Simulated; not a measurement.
# Zn2Sb6La2, LDA with spin-orbit coupling: a self-consistent calculation at fixed positions

Program: an electronic-structure code (development build), plane waves with its own PAW datasets. The cell is a known structure type with other elements put in, at an estimated volume. It was generated, and needn't be a real material.

## Input

Lengths are in Å, energies in eV and positions fractional. Keys for the starting density, mixing and convergence are left out.

```yaml
crystal:
  lattice:
    - [3.453599, 1.993934, 5.559588]
    - [-3.453599, 1.993934, 5.559588]
    - [0.0, -3.98788, 5.559588]
  atoms:
    - { symbol: Zn, position: [0.0, 0.0, 0.0] }
    - { symbol: Zn, position: [0.5, 0.5, 0.5] }
    - { symbol: Sb, position: [0.7435, 0.7565, 0.25] }
    - { symbol: Sb, position: [0.25, 0.7435, 0.7565] }
    - { symbol: Sb, position: [0.7565, 0.25, 0.7435] }
    - { symbol: Sb, position: [0.2565, 0.2435, 0.75] }
    - { symbol: Sb, position: [0.75, 0.2565, 0.2435] }
    - { symbol: Sb, position: [0.2435, 0.75, 0.2565] }
    - { symbol: La, position: [0.25, 0.25, 0.25] }
    - { symbol: La, position: [0.75, 0.75, 0.75] }
kpoints:
  mp_grid: { grid: [3, 3, 3], shift: [0.5, 0.5, 0.5] }
magnetization:
  noncollinear: true
  spin_orbit: true
scf:
  occupations: { method: fermi_dirac }
hamiltonian:
  pseudopotentials: { kind: paw_fr }
  xc: lda
basis:
  ecutwfc: 420
```

## Result

- Free energy: -56684.0684 eV per cell, -5668.4068 eV per atom (its zero depends on the PAW datasets)
- Energy extrapolated to zero smearing: -56683.9888 eV per cell
- Valence electrons: 136
- k-points at the start of the run: 6
- Spin: spinor wavefunctions, with every site's spin moment under 0.01 μB

Electrons near each atom are the smooth valence density's integral over a sphere (radii in Å: Zn 1.40, Sb 1.40, La 1.40). The spheres may overlap, only waves up to 11 Å⁻¹ are summed, and the values aren't ionic charges.

| Atom | Electrons |
|---|---|
| Zn 1 | 12.24 |
| Zn 2 | 12.24 |
| Sb 3 | 13.36 |
| Sb 4 | 13.36 |
| Sb 5 | 13.36 |
| Sb 6 | 13.36 |
| Sb 7 | 13.36 |
| Sb 8 | 13.36 |
| La 9 | 8.21 |
| La 10 | 8.21 |

Long-wave Fourier components of the smooth valence density, as its integral over the cell times exp(-iG·r), in electrons:

| h k l | d, Å | Re | Im |
|---|---|---|---|
| 0 1 1 | 4.861 | 30.1 | 0.00 |
| 1 1 0 | 4.861 | 30.1 | 0.00 |
| 1 0 1 | 4.861 | 30.1 | 0.00 |
| 0 1 -1 | 3.454 | 8.09 | 0.00 |
| 1 0 -1 | 3.454 | 8.09 | 0.00 |
| 1 -1 0 | 3.454 | 8.09 | 0.00 |
| 1 2 1 | 3.421 | 7.98 | 0.00 |
| 1 1 2 | 3.421 | 7.98 | 0.00 |
| 2 1 1 | 3.421 | 7.98 | 0.00 |
| 0 1 2 | 2.934 | -2.87 | 0.00 |
| 1 2 0 | 2.934 | -2.87 | 0.00 |
| 0 2 1 | 2.934 | 2.87 | 0.00 |
| 1 0 2 | 2.934 | 2.87 | 0.00 |
| 2 1 0 | 2.934 | 2.87 | 0.00 |

This state isn't known to be the ground state.
